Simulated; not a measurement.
# Cs2Zr2Cu2Se6, PBE: a self-consistent calculation at fixed positions

Program: an electronic-structure code (development build), plane waves with its own PAW datasets. The cell matches entry 4320319 of the Crystallography Open Database, at 0.981 times its volume per atom.

## Input

Lengths are in Å, energies in eV and positions fractional. Keys for the starting density, mixing and convergence are left out.

```yaml
crystal:
  lattice:
    - [3.878655, 0.0, 0.0]
    - [1.939328, -7.871097, 0.0]
    - [0.0, 0.0, -10.151285]
  atoms:
    - { symbol: Cs, position: [0.74457, 0.51086, 0.75] }
    - { symbol: Cs, position: [0.25543, 0.48914, 0.25] }
    - { symbol: Zr, position: [0.0, 0.0, 0.0] }
    - { symbol: Zr, position: [0.0, 0.0, 0.5] }
    - { symbol: Cu, position: [0.46521, 0.06958, 0.75] }
    - { symbol: Cu, position: [0.53479, 0.93042, 0.25] }
    - { symbol: Se, position: [0.38538, 0.22924, 0.9511] }
    - { symbol: Se, position: [0.61462, 0.77076, 0.4511] }
    - { symbol: Se, position: [0.61462, 0.77076, 0.0489] }
    - { symbol: Se, position: [0.38538, 0.22924, 0.5489] }
    - { symbol: Se, position: [0.05833, 0.88334, 0.75] }
    - { symbol: Se, position: [0.94167, 0.11666, 0.25] }
kpoints:
  mp_grid: { grid: [5, 3, 2], shift: [0.0, 0.5, 0.5] }
magnetization:
  spin_polarized: false
scf:
  occupations: { method: fermi_dirac }
  lower_state_search: "off"
hamiltonian:
  pseudopotentials: { kind: paw }
  xc: pbe
basis:
  ecutwfc: 420
```

## Result

- Free energy: -65787.6114 eV per cell, -5482.3009 eV per atom (its zero depends on the PAW datasets)
- Energy extrapolated to zero smearing: -65787.5989 eV per cell
- Valence electrons: 176
- k-points at the start of the run: 8
- Spin: not polarised

Electrons near each atom are the smooth valence density's integral over a sphere (radii in Å: Cs 1.40, Zr 1.40, Cu 1.40, Se 1.40). The spheres may overlap, only waves up to 11 Å⁻¹ are summed, and the values aren't ionic charges.

| Atom | Electrons |
|---|---|
| Cs 1 | 6.70 |
| Cs 2 | 6.70 |
| Zr 3 | 9.98 |
| Zr 4 | 9.98 |
| Cu 5 | 18.72 |
| Cu 6 | 18.72 |
| Se 7 | 15.16 |
| Se 8 | 15.16 |
| Se 9 | 15.16 |
| Se 10 | 15.16 |
| Se 11 | 15.23 |
| Se 12 | 15.23 |

Long-wave Fourier components of the smooth valence density, as its integral over the cell times exp(-iG·r), in electrons:

| h k l | d, Å | Re | Im |
|---|---|---|---|
| 0 1 0 | 7.871 | 69.3 | 0.00 |
| 0 1 1 | 6.220 | 12.1 | 0.00 |
| 0 1 -1 | 6.220 | -12.1 | 0.00 |
| 0 0 2 | 5.076 | -10.5 | 0.00 |
| 0 1 2 | 4.266 | -17.6 | 0.00 |
| 0 1 -2 | 4.266 | -17.6 | 0.00 |
| 0 2 0 | 3.936 | -1.59 | 0.00 |
| 1 0 0 | 3.766 | -30.9 | 0.00 |
| 1 1 0 | 3.766 | -30.9 | 0.00 |
| 0 2 1 | 3.669 | 4.69 | 0.00 |
| 0 2 -1 | 3.669 | -4.69 | 0.00 |
| 1 0 1 | 3.531 | 17.0 | 0.00 |
| 1 0 -1 | 3.531 | -17.0 | 0.00 |
| 1 1 1 | 3.531 | -17.0 | 0.00 |

This state isn't known to be the ground state.
